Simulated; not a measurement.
# Cr2Se2, r2SCAN: a self-consistent calculation at fixed positions

Program: an electronic-structure code (development build), plane waves with its own PAW datasets. The cell is a known structure type with other elements put in, then strained and with its atoms displaced. It was generated, and needn't be a real material.

## Input

Lengths are in Å, energies in eV and positions fractional. Keys for the starting density, mixing and convergence are left out.

```yaml
crystal:
  lattice:
    - [3.697794, -0.171253, -0.033067]
    - [-1.997207, 3.198276, 0.077103]
    - [-0.055181, 0.116715, 6.092454]
  atoms:
    - { symbol: Cr, position: [0.992165, 0.981588, 0.074289] }
    - { symbol: Cr, position: [0.012928, 0.016229, 0.516602] }
    - { symbol: Se, position: [0.358446, 0.720947, 0.257992] }
    - { symbol: Se, position: [0.738552, 0.399691, 0.784345] }
kpoints:
  mp_grid: { grid: [6, 6, 3], shift: [0.5, 0.0, 0.0] }
magnetization:
  spin_polarized: false
scf:
  occupations: { method: fermi_dirac }
  lower_state_search: "off"
hamiltonian:
  pseudopotentials: { kind: paw }
  xc: r2scan
basis:
  ecutwfc: 500
```

## Result

- Free energy: -17720.4050 eV per cell, -4430.1013 eV per atom (its zero depends on the PAW datasets)
- Energy extrapolated to zero smearing: -17720.2929 eV per cell
- Valence electrons: 60
- k-points at the start of the run: 54
- Spin: not polarised

Electrons near each atom are the smooth valence density's integral over a sphere (radii in Å: Cr 1.40, Se 1.40). The spheres may overlap, only waves up to 11 Å⁻¹ are summed, and the values aren't ionic charges.

| Atom | Electrons |
|---|---|
| Cr 1 | 13.53 |
| Cr 2 | 13.19 |
| Se 3 | 15.44 |
| Se 4 | 15.14 |

Long-wave Fourier components of the smooth valence density, as the integral over the cell of the density times exp(-iG·r), in electrons:

| h k l | d, Å | Re | Im |
|---|---|---|---|
| 0 0 1 | 6.088 | 1.10 | -4.65 |
| 1 -1 0 | 3.306 | 6.28 | -1.50 |
| 0 1 0 | 3.101 | 8.03 | 4.59 |
| 1 0 0 | 3.046 | 11.2 | 2.16 |
| 0 0 2 | 3.044 | -6.16 | -3.93 |
| 1 -1 -1 | 2.947 | -18.6 | -1.23 |
| 1 -1 1 | 2.865 | 14.6 | -4.87 |
| 0 1 1 | 2.806 | 14.1 | -9.46 |
| 1 0 1 | 2.730 | -18.3 | 6.25 |
| 0 1 -1 | 2.722 | -18.9 | 9.33 |
| 1 0 -1 | 2.718 | 16.8 | 1.07 |
| 1 -1 -2 | 2.278 | 19.6 | 10.1 |
| 0 1 2 | 2.214 | 21.2 | -14.5 |
| 1 -1 2 | 2.203 | 23.0 | -9.81 |

This state isn't known to be the ground state. Spin polarisation was switched off, and a magnetic state may lie much lower.
